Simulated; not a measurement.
# ZnN2Li2, r2SCAN0: a self-consistent calculation at fixed positions

Program: an electronic-structure code (development build), plane waves with its own PAW datasets. The cell is a known structure type with other elements put in, at an estimated volume. It was generated, and needn't be a real material.

## Input

Lengths are in Å, energies in eV and positions fractional. Keys for the starting density, mixing and convergence are left out.

```yaml
crystal:
  lattice:
    - [-3.366006, 0.0, 0.0]
    - [0.0, -3.484183, 3.484183]
    - [0.0, 3.484183, 3.484183]
  atoms:
    - { symbol: Zn, position: [0.0, 0.0, 0.0] }
    - { symbol: "N", position: [0.0, 0.75, 0.25] }
    - { symbol: "N", position: [0.0, 0.25, 0.75] }
    - { symbol: Li, position: [0.5, 0.233, 0.233] }
    - { symbol: Li, position: [0.5, 0.767, 0.767] }
kpoints:
  mp_grid: { grid: [3, 2, 2], shift: [0, 0, 0] }
magnetization:
  spin_polarized: false
scf:
  occupations: { method: cold, width: 0.026 }
hamiltonian:
  pseudopotentials: { kind: paw }
  xc: r2scan0
basis:
  ecutwfc: 500
```

## Result

The hybrid ran on the mesh above. Its free energy and density were then corrected to a 5×4×4 mesh, by adding the change that an r2SCAN run showed between the two meshes.

- Free energy: -4496.5224 eV per cell, -899.3045 eV per atom (its zero depends on the PAW datasets)
- Valence electrons: 28
- k-points at the start of the run: 6
- Spin: not polarised

Electrons near each atom are the smooth valence density's integral over a sphere (radii in Å: Zn 1.40, N 1.02, Li 1.40). The spheres may overlap, only waves up to 11 Å⁻¹ are summed, and the values aren't ionic charges.

| Atom | Electrons |
|---|---|
| Zn 1 | 12.61 |
| N 2 | 4.53 |
| N 3 | 4.53 |
| Li 4 | 2.47 |
| Li 5 | 2.47 |

Long-wave Fourier components of the smooth valence density, as its integral over the cell times exp(-iG·r), in electrons:

| h k l | d, Å | Re | Im |
|---|---|---|---|
| 0 0 1 | 4.927 | 10.7 | 0.00 |
| 0 1 0 | 4.927 | 10.7 | 0.00 |
| 0 1 1 | 3.484 | 12.9 | 0.00 |
| 0 1 -1 | 3.484 | 5.26 | 0.00 |
| 1 0 0 | 3.366 | 12.6 | 0.00 |
| 1 0 1 | 2.779 | 7.60 | 0.00 |
| 1 0 -1 | 2.779 | 7.60 | 0.00 |
| 1 1 0 | 2.779 | 7.60 | 0.00 |
| 1 -1 0 | 2.779 | 7.60 | 0.00 |
| 0 0 2 | 2.464 | -0.99 | 0.00 |
| 0 2 0 | 2.464 | -0.99 | 0.00 |
| 1 1 1 | 2.421 | 15.8 | 0.00 |
| 1 1 -1 | 2.421 | -1.13 | 0.00 |
| 1 -1 1 | 2.421 | -1.13 | 0.00 |

A later search on this cell and these settings reached a state 15 meV per atom lower, so the state above isn't the ground state.
